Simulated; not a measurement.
# Cr8Sb8As, r2SCAN: a self-consistent calculation at fixed positions

Program: an electronic-structure code (development build), plane waves with its own PAW datasets. The cell is a crystal's, with a point defect. It was generated, and needn't be a real material.

## Input

Lengths are in Å, energies in eV and positions fractional. Keys for the starting density, mixing and convergence are left out.

```yaml
crystal:
  lattice:
    - [6.151163, 3.56884, 0.01017]
    - [-4.08897, 7.117233, 0.009657]
    - [0.003537, 0.009426, 5.451823]
  atoms:
    - { symbol: Cr, position: [0.985992, 0.986533, 0.997693] }
    - { symbol: Cr, position: [0.006066, 0.508651, 0.032003] }
    - { symbol: Cr, position: [0.505324, 0.757594, 0.009681] }
    - { symbol: Cr, position: [0.513169, 0.259643, 0.019249] }
    - { symbol: Cr, position: [0.023588, 0.033187, 0.527696] }
    - { symbol: Cr, position: [0.011963, 0.508047, 0.466274] }
    - { symbol: Cr, position: [0.463784, 0.814856, 0.513259] }
    - { symbol: Cr, position: [0.503632, 0.242736, 0.493721] }
    - { symbol: Sb, position: [0.173456, 0.238369, 0.279295] }
    - { symbol: Sb, position: [0.144254, 0.760245, 0.31306] }
    - { symbol: Sb, position: [0.678788, 0.99404, 0.208889] }
    - { symbol: Sb, position: [0.662513, 0.492438, 0.242609] }
    - { symbol: Sb, position: [0.332814, 0.471007, 0.771232] }
    - { symbol: Sb, position: [0.340555, 0.029819, 0.742201] }
    - { symbol: Sb, position: [0.812463, 0.236587, 0.768134] }
    - { symbol: Sb, position: [0.813791, 0.726792, 0.739731] }
    - { symbol: As, position: [0.311318, 0.990125, 0.144267] }
kpoints:
  mp_grid: { grid: [3, 3, 4], shift: [0.0, 0.0, 0.0] }
magnetization:
  spin_polarized: false
scf:
  occupations: { method: fermi_dirac }
  lower_state_search: "off"
hamiltonian:
  pseudopotentials: { kind: paw }
  xc: r2scan
basis:
  ecutwfc: 500
```

## Result

- Free energy: -83903.0244 eV per cell, -4935.4720 eV per atom (its zero depends on the PAW datasets)
- Energy extrapolated to zero smearing: -83902.6174 eV per cell
- Valence electrons: 247
- k-points at the start of the run: 19
- Spin: not polarised

Electrons near each atom are the smooth valence density's integral over a sphere (radii in Å: Cr 1.40, Sb 1.40, As 1.40). The spheres may overlap, only waves up to 11 Å⁻¹ are summed, and the values aren't ionic charges.

| Atom | Electrons |
|---|---|
| Cr 1 | 13.58 |
| Cr 2 | 13.35 |
| Cr 3 | 13.47 |
| Cr 4 | 13.78 |
| Cr 5 | 13.63 |
| Cr 6 | 13.54 |
| Cr 7 | 13.56 |
| Cr 8 | 13.58 |
| Sb 9 | 13.51 |
| Sb 10 | 13.51 |
| Sb 11 | 13.42 |
| Sb 12 | 13.25 |
| Sb 13 | 13.21 |
| Sb 14 | 13.78 |
| Sb 15 | 13.29 |
| Sb 16 | 13.19 |
| As 17 | 15.10 |

Long-wave Fourier components of the smooth valence density, as its integral over the cell times exp(-iG·r), in electrons:

| h k l | d, Å | Re | Im |
|---|---|---|---|
| 0 1 0 | 8.208 | 20.4 | -5.71 |
| 1 0 0 | 7.111 | -6.89 | -13.2 |
| 0 0 1 | 5.452 | 6.48 | -13.3 |
| 1 1 0 | 5.386 | -10.3 | -8.39 |
| 1 -1 0 | 5.364 | -7.98 | -18.8 |
| 0 1 1 | 4.546 | 5.46 | -3.67 |
| 0 1 -1 | 4.537 | 0.18 | 4.42 |
| 1 0 1 | 4.333 | -16.6 | 6.53 |
| 1 0 -1 | 4.321 | 0.33 | 9.11 |
| 0 2 0 | 4.104 | 13.4 | 2.59 |
| 1 1 1 | 3.839 | -5.65 | 4.70 |
| 1 -1 1 | 3.825 | -6.06 | 10.4 |
| 1 1 -1 | 3.825 | 7.94 | -4.53 |
| 1 -1 -1 | 3.822 | 13.5 | -7.93 |

This state isn't known to be the ground state.
